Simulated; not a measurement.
# N4S4Sr2C4, PBE: a self-consistent calculation at fixed positions

Program: an electronic-structure code (development build), plane waves with its own PAW datasets. The cell is strained, with displaced atoms. It was generated, and needn't be a real material.

## Input

Lengths are in Å, energies in eV and positions fractional. Keys for the starting density, mixing and convergence are left out.

```yaml
crystal:
  lattice:
    - [5.047573, 3.373191, 0.07427]
    - [5.072364, -3.410046, 0.040077]
    - [0.094406, -0.042955, -8.233903]
  atoms:
    - { symbol: "N", position: [0.71749, 0.155844, 0.447407] }
    - { symbol: "N", position: [0.839588, 0.28112, 0.053206] }
    - { symbol: "N", position: [0.288083, 0.836332, 0.55674] }
    - { symbol: "N", position: [0.160909, 0.716415, 0.950293] }
    - { symbol: S, position: [0.247565, 0.355756, 0.322442] }
    - { symbol: S, position: [0.642932, 0.759672, 0.176804] }
    - { symbol: S, position: [0.759367, 0.639566, 0.672766] }
    - { symbol: S, position: [0.356645, 0.239599, 0.832621] }
    - { symbol: Sr, position: [0.091062, 0.911914, 0.245815] }
    - { symbol: Sr, position: [0.898371, 0.09653, 0.750962] }
    - { symbol: C, position: [0.525947, 0.238622, 0.403732] }
    - { symbol: C, position: [0.752825, 0.472774, 0.10188] }
    - { symbol: C, position: [0.474878, 0.754496, 0.604863] }
    - { symbol: C, position: [0.249727, 0.515238, 0.900278] }
kpoints:
  mp_grid: { grid: [3, 3, 3], shift: [0.0, 0.5, 0.5] }
magnetization:
  spin_polarized: false
scf:
  occupations: { method: fermi_dirac }
  lower_state_search: "off"
hamiltonian:
  pseudopotentials: { kind: paw }
  xc: pbe
basis:
  ecutwfc: 420
```

## Result

- Free energy: -13241.9858 eV per cell, -945.8561 eV per atom (its zero depends on the PAW datasets)
- Energy extrapolated to zero smearing: -13241.9858 eV per cell
- Valence electrons: 80
- k-points at the start of the run: 14
- Spin: not polarised

Electrons near each atom are the smooth valence density's integral over a sphere (radii in Å: N 1.02, S 1.32, Sr 1.40, C 1.06). The spheres may overlap, only waves up to 11 Å⁻¹ are summed, and the values aren't ionic charges.

| Atom | Electrons |
|---|---|
| N 1 | 5.44 |
| N 2 | 5.36 |
| N 3 | 5.46 |
| N 4 | 5.23 |
| S 5 | 5.55 |
| S 6 | 5.48 |
| S 7 | 5.58 |
| S 8 | 5.61 |
| Sr 9 | 7.95 |
| Sr 10 | 7.95 |
| C 11 | 4.91 |
| C 12 | 4.73 |
| C 13 | 4.98 |
| C 14 | 4.64 |

Long-wave Fourier components of the smooth valence density, as the integral over the cell of the density times exp(-iG·r), in electrons:

| h k l | d, Å | Re | Im |
|---|---|---|---|
| 0 0 1 | 8.234 | 0.50 | -0.09 |
| 0 1 0 | 5.653 | 3.96 | -0.50 |
| 1 0 0 | 5.616 | 3.13 | 0.44 |
| 1 1 0 | 5.060 | 13.6 | 0.23 |
| 0 1 1 | 4.679 | -8.35 | -0.65 |
| 1 0 -1 | 4.658 | 8.63 | -0.24 |
| 0 1 -1 | 4.642 | -7.95 | -0.03 |
| 1 0 1 | 4.621 | 8.31 | -0.80 |
| 1 1 1 | 4.311 | 0.35 | 0.18 |
| 1 1 -1 | 4.311 | 0.17 | 0.02 |
| 0 0 2 | 4.117 | -4.68 | -0.55 |
| 1 -1 0 | 3.391 | -2.13 | 0.47 |
| 0 1 2 | 3.342 | 6.76 | -0.12 |
| 1 0 -2 | 3.334 | -17.7 | -0.01 |

This state isn't known to be the ground state.
